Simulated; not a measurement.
# NGa, PBE: a self-consistent calculation at fixed positions

Program: an electronic-structure code (development build), plane waves with its own PAW datasets. The system is an isolated atom, molecule or cluster in a periodic box.

## Input

Lengths are in Å, energies in eV and positions fractional. Keys for the starting density, mixing and convergence are left out.

```yaml
crystal:
  lattice:
    - [7.379195, 0.0, 0.0]
    - [0.0, 7.710243, 0.0]
    - [0.0, 0.0, 9.842451]
  atoms:
    - { symbol: "N", position: [0.514137253, 0.529297233, 0.396121767], spin: 1.0 }
    - { symbol: Ga, position: [0.485862747, 0.470702767, 0.603878233] }
kpoints:
  mp_grid: { grid: [1, 1, 1], shift: [0.0, 0.0, 0.0] }
magnetization:
  spin_polarized: true
scf:
  occupations: { method: gaussian, width: 0.0121 }
hamiltonian:
  pseudopotentials: { kind: paw }
  xc: pbe
basis:
  ecutwfc: 420
total_charge: 1
```

## Result

- Free energy: -4156.2534 eV per cell, -2078.1267 eV per atom (its zero depends on the PAW datasets)
- Energy extrapolated to zero smearing: -4156.2534 eV per cell
- Valence electrons: 17
- k-points at the start of the run: 1
- Spin: collinear
- Total spin moment of the cell: about 3.0 μB

Electrons near each atom are the smooth valence density's integral over a sphere (radii in Å: N 1.02, Ga 1.40). The spheres may overlap, only waves up to 11 Å⁻¹ are summed, and the values aren't ionic charges. The spin moments are the program's own, from other spheres that don't overlap.

| Atom | Electrons | Spin moment, μB |
|---|---|---|
| N 1 | 4.09 | 2.05 |
| Ga 2 | 11.44 | 0.08 |

Long-wave Fourier components of the smooth valence density, as its integral over the cell times exp(-iG·r), in electrons:

| h k l | d, Å | Re | Im |
|---|---|---|---|
| 0 0 1 | 9.842 | -13.0 | 4.29 |
| 0 1 0 | 7.710 | -15.8 | -1.28 |
| 1 0 0 | 7.379 | -15.9 | -0.62 |
| 0 1 1 | 6.070 | 13.9 | -3.08 |
| 0 1 -1 | 6.070 | 10.4 | 5.04 |
| 1 0 1 | 5.904 | 13.1 | -3.63 |
| 1 0 -1 | 5.904 | 11.4 | 4.58 |
| 1 1 0 | 5.331 | 14.6 | 1.81 |
| 1 -1 0 | 5.331 | 15.1 | -0.64 |
| 0 0 2 | 4.921 | 3.92 | -6.33 |
| 1 1 1 | 4.688 | -13.6 | 2.44 |
| 1 1 -1 | 4.688 | -8.83 | -5.23 |
| 1 -1 1 | 4.688 | -10.8 | 4.47 |
| 1 -1 -1 | 4.688 | -12.5 | -3.48 |

This state isn't known to be the ground state.
